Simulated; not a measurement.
# Cu3H2O8, r2SCAN: a self-consistent calculation at fixed positions

Program: an electronic-structure code (development build), plane waves with its own PAW datasets. The cell is a known structure type with other elements put in, then strained and with its atoms displaced. It was generated, and needn't be a real material.

## Input

Lengths are in Å, energies in eV and positions fractional. Keys for the starting density, mixing and convergence are left out.

```yaml
crystal:
  lattice:
    - [4.912618, -0.045234, 0.021537]
    - [1.846805, 4.704573, -0.073299]
    - [0.14448, 2.207305, 5.650198]
  atoms:
    - { symbol: Cu, position: [0.990048, 0.013454, 0.976439] }
    - { symbol: Cu, position: [0.285907, 0.201741, 0.343937] }
    - { symbol: Cu, position: [0.740031, 0.777878, 0.679624] }
    - { symbol: H, position: [0.388735, 0.308834, 0.802757] }
    - { symbol: H, position: [0.649414, 0.638586, 0.240908] }
    - { symbol: O, position: [0.859497, 0.304473, 0.334008] }
    - { symbol: O, position: [0.141574, 0.69985, 0.652407] }
    - { symbol: O, position: [0.306368, 0.589167, 0.168622] }
    - { symbol: O, position: [0.693957, 0.374307, 0.836185] }
    - { symbol: O, position: [0.240777, 0.203112, 0.036826] }
    - { symbol: O, position: [0.782748, 0.803435, 0.952008] }
    - { symbol: O, position: [0.427887, 0.139299, 0.643703] }
    - { symbol: O, position: [0.632887, 0.822079, 0.400389] }
kpoints:
  mp_grid: { grid: [4, 4, 3], shift: [0.0, 0.5, 0.0] }
magnetization:
  spin_polarized: false
scf:
  occupations: { method: fermi_dirac }
  lower_state_search: "off"
hamiltonian:
  pseudopotentials: { kind: paw }
  xc: r2scan
basis:
  ecutwfc: 500
```

## Result

- Free energy: -24448.2602 eV per cell, -1880.6354 eV per atom (its zero depends on the PAW datasets)
- Energy extrapolated to zero smearing: -24448.0078 eV per cell
- Valence electrons: 107
- k-points at the start of the run: 24
- Spin: not polarised

Electrons near each atom are the smooth valence density's integral over a sphere (radii in Å: Cu 1.40, H 0.66, O 0.95). The spheres may overlap, only waves up to 11 Å⁻¹ are summed, and the values aren't ionic charges.

| Atom | Electrons |
|---|---|
| Cu 1 | 19.36 |
| Cu 2 | 19.31 |
| Cu 3 | 20.30 |
| H 4 | 0.43 |
| H 5 | 0.41 |
| O 6 | 5.34 |
| O 7 | 5.34 |
| O 8 | 5.38 |
| O 9 | 5.48 |
| O 10 | 5.50 |
| O 11 | 5.64 |
| O 12 | 5.57 |
| O 13 | 5.61 |

Long-wave Fourier components of the smooth valence density, as its integral over the cell times exp(-iG·r), in electrons:

| h k l | d, Å | Re | Im |
|---|---|---|---|
| 0 0 1 | 5.687 | 2.71 | 4.87 |
| 1 0 0 | 4.563 | 6.93 | 3.03 |
| 0 1 0 | 4.427 | 20.7 | -1.29 |
| 0 1 1 | 4.291 | -16.4 | 1.28 |
| 1 1 0 | 4.002 | -20.6 | 2.62 |
| 1 0 -1 | 3.761 | 45.4 | -1.52 |
| 1 1 1 | 3.676 | 20.2 | 1.19 |
| 1 0 1 | 3.386 | -6.87 | 3.98 |
| 0 1 -1 | 3.021 | 30.7 | -4.73 |
| 1 1 -1 | 2.978 | 36.2 | -0.24 |
| 0 1 2 | 2.894 | 41.8 | 3.45 |
| 0 0 2 | 2.843 | -1.47 | 6.71 |
| 1 -1 -1 | 2.766 | 5.98 | 1.34 |
| 1 -1 0 | 2.715 | 37.7 | -2.30 |

This state isn't known to be the ground state.
